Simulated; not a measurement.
# In3Sm, r2SCAN: a self-consistent calculation at fixed positions

Program: an electronic-structure code (development build), plane waves with its own PAW datasets. The cell is a crystal's, with a point defect. It was generated, and needn't be a real material.

## Input

Lengths are in Å, energies in eV and positions fractional. Keys for the starting density, mixing and convergence are left out.

```yaml
crystal:
  lattice:
    - [4.761269, 0.0716, 0.127821]
    - [0.0716, 4.563247, 0.108559]
    - [0.127821, 0.108559, 4.647881]
  atoms:
    - { symbol: In, position: [0.032387, 0.942835, 0.04135] }
    - { symbol: In, position: [0.951175, 0.531304, 0.549546] }
    - { symbol: In, position: [0.502753, 0.979407, 0.428281] }
    - { symbol: Sm, position: [0.484772, 0.495095, 0.980536] }
kpoints:
  mp_grid: { grid: [4, 4, 4], shift: [0.0, 0.5, 0.5] }
magnetization:
  spin_polarized: false
scf:
  occupations: { method: fermi_dirac }
  lower_state_search: standard
hamiltonian:
  pseudopotentials: { kind: paw }
  xc: r2scan
basis:
  ecutwfc: 500
```

## Result

- Free energy: -25090.0520 eV per cell, -6272.5130 eV per atom (its zero depends on the PAW datasets)
- Energy extrapolated to zero smearing: -25089.9831 eV per cell
- Valence electrons: 55
- k-points at the start of the run: 32
- Spin: not polarised

Electrons near each atom are the smooth valence density's integral over a sphere (radii in Å: In 1.40, Sm 1.40). The spheres may overlap, only waves up to 11 Å⁻¹ are summed, and the values aren't ionic charges.

| Atom | Electrons |
|---|---|
| In 1 | 11.54 |
| In 2 | 11.52 |
| In 3 | 11.53 |
| Sm 4 | 13.79 |

Long-wave Fourier components of the smooth valence density, as its integral over the cell times exp(-iG·r), in electrons:

| h k l | d, Å | Re | Im |
|---|---|---|---|
| 1 0 0 | 4.754 | -2.56 | 0.03 |
| 0 0 1 | 4.639 | 2.91 | -2.42 |
| 0 1 0 | 4.558 | -2.35 | 6.39 |
| 1 0 1 | 3.412 | -2.71 | -2.27 |
| 1 1 0 | 3.339 | 1.17 | 0.62 |
| 0 1 1 | 3.329 | -0.85 | -9.13 |
| 1 -1 0 | 3.244 | 0.97 | -6.42 |
| 1 0 -1 | 3.235 | -0.51 | -7.65 |
| 0 1 -1 | 3.179 | -2.19 | 8.90 |
| 1 1 1 | 2.806 | 27.9 | 3.61 |
| 1 -1 1 | 2.663 | 25.0 | -0.21 |
| 1 -1 -1 | 2.654 | 24.1 | -1.35 |
| 1 1 -1 | 2.623 | 25.8 | 3.22 |
| 2 0 0 | 2.377 | 22.7 | 2.12 |

This state isn't known to be the ground state.
